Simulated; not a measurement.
# O2Rh, a composed functional: a self-consistent calculation at fixed positions

Program: an electronic-structure code (development build), plane waves with its own PAW datasets. The cell is a known structure type with other elements put in, at an estimated volume. It was generated, and needn't be a real material.

## Input

Lengths are in Å, energies in eV and positions fractional. Keys for the starting density, mixing and convergence are left out.

```yaml
crystal:
  lattice:
    - [3.056566, 0.0, 0.0]
    - [-1.528283, 2.647065, 0.0]
    - [0.0, 0.0, 4.1027]
  atoms:
    - { symbol: O, position: [0.3333, 0.6667, 0.25] }
    - { symbol: O, position: [0.6667, 0.3333, 0.75] }
    - { symbol: Rh, position: [0.0, 0.0, 0.0] }
kpoints:
  mp_grid: { grid: [4, 4, 3], shift: [0, 0, 0] }
magnetization:
  spin_polarized: false
scf:
  occupations: { method: fermi_dirac }
hamiltonian:
  pseudopotentials: { kind: paw }
  xc:
    exchange: pbe
    correlation: pbe
    exx: [{ coeff: 0.353, omega: 0.411 }, { coeff: 0.102 }]
basis:
  ecutwfc: 420
```

## Result

The hybrid ran on the mesh above. Its free energy and density were then corrected to a 7×7×5 mesh, by adding the change that a PBE run showed between the two meshes.

- Free energy: -7535.6504 eV per cell, -2511.8835 eV per atom (its zero depends on the PAW datasets)
- Valence electrons: 29
- k-points at the start of the run: 17
- Spin: not polarised

Electrons near each atom are the smooth valence density's integral over a sphere (radii in Å: O 0.95, Rh 1.40). The spheres may overlap, only waves up to 11 Å⁻¹ are summed, and the values aren't ionic charges.

| Atom | Electrons |
|---|---|
| O 1 | 5.62 |
| O 2 | 5.62 |
| Rh 3 | 16.54 |

Long-wave Fourier components of the smooth valence density, as the integral over the cell of the density times exp(-iG·r), in electrons:

| h k l | d, Å | Re | Im |
|---|---|---|---|
| 0 0 1 | 4.103 | 12.8 | 0.00 |
| 0 1 0 | 2.647 | 5.34 | 0.00 |
| 1 0 0 | 2.647 | 5.34 | 0.00 |
| 1 -1 0 | 2.647 | 5.33 | 0.00 |
| 0 1 1 | 2.224 | 13.6 | 0.00 |
| 0 1 -1 | 2.224 | 1.86 | 0.00 |
| 1 0 1 | 2.224 | 1.86 | 0.00 |
| 1 0 -1 | 2.224 | 13.6 | 0.00 |
| 1 -1 1 | 2.224 | 13.6 | 0.00 |
| 1 -1 -1 | 2.224 | 1.86 | 0.00 |
| 0 0 2 | 2.051 | 0.86 | 0.00 |
| 0 1 2 | 1.621 | 6.61 | 0.00 |
| 0 1 -2 | 1.621 | 6.70 | 0.00 |
| 1 0 2 | 1.621 | 6.70 | 0.00 |

This state isn't known to be the ground state.
